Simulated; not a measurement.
# Ca3GeO, PBE with spin-orbit coupling: a self-consistent calculation at fixed positions

Program: an electronic-structure code (development build), plane waves with its own PAW datasets. The cell is a known structure type with other elements put in, at an estimated volume. It was generated, and needn't be a real material.

## Input

Lengths are in Å, energies in eV and positions fractional. Keys for the starting density, mixing and convergence are left out.

```yaml
crystal:
  lattice:
    - [4.804512, 0.0, 0.0]
    - [0.0, 4.804512, 0.0]
    - [0.0, 0.0, 4.804512]
  atoms:
    - { symbol: Ca, position: [0.5, 0.0, 0.0] }
    - { symbol: Ca, position: [0.0, 0.5, 0.0] }
    - { symbol: Ca, position: [0.0, 0.0, 0.5] }
    - { symbol: Ge, position: [0.5, 0.5, 0.5] }
    - { symbol: O, position: [0.0, 0.0, 0.0] }
kpoints:
  mp_grid: { grid: [4, 4, 4], shift: [0.0, 0.0, 0.0] }
magnetization:
  noncollinear: true
  spin_orbit: true
scf:
  occupations: { method: fermi_dirac }
hamiltonian:
  pseudopotentials: { kind: paw_fr }
  xc: pbe
basis:
  ecutwfc: 420
```

## Result

- Free energy: -10318.4794 eV per cell, -2063.6959 eV per atom (its zero depends on the PAW datasets)
- Energy extrapolated to zero smearing: -10318.4732 eV per cell
- Valence electrons: 50
- k-points at the start of the run: 10
- Spin: spinor wavefunctions, with every site's spin moment under 0.01 μB

Electrons near each atom are the smooth valence density's integral over a sphere (radii in Å: Ca 1.40, Ge 1.40, O 0.95). The spheres may overlap, only waves up to 11 Å⁻¹ are summed, and the values aren't ionic charges.

| Atom | Electrons |
|---|---|
| Ca 1 | 8.48 |
| Ca 2 | 8.48 |
| Ca 3 | 8.48 |
| Ge 4 | 12.82 |
| O 5 | 5.65 |

Long-wave Fourier components of the smooth valence density, as its integral over the cell times exp(-iG·r), in electrons:

| h k l | d, Å | Re | Im |
|---|---|---|---|
| 0 0 1 | 4.804 | 0.96 | 0.00 |
| 0 1 0 | 4.804 | 0.96 | 0.00 |
| 1 0 0 | 4.804 | 0.96 | 0.00 |
| 0 1 1 | 3.397 | 9.11 | 0.00 |
| 0 1 -1 | 3.397 | 9.11 | 0.00 |
| 1 0 1 | 3.397 | 9.11 | 0.00 |
| 1 0 -1 | 3.397 | 9.11 | 0.00 |
| 1 1 0 | 3.397 | 9.11 | 0.00 |
| 1 -1 0 | 3.397 | 9.11 | 0.00 |
| 1 1 1 | 2.774 | -20.6 | 0.00 |
| 1 1 -1 | 2.774 | -20.6 | 0.00 |
| 1 -1 1 | 2.774 | -20.6 | 0.00 |
| 1 -1 -1 | 2.774 | -20.6 | 0.00 |
| 0 0 2 | 2.402 | 25.8 | 0.00 |

This state isn't known to be the ground state.
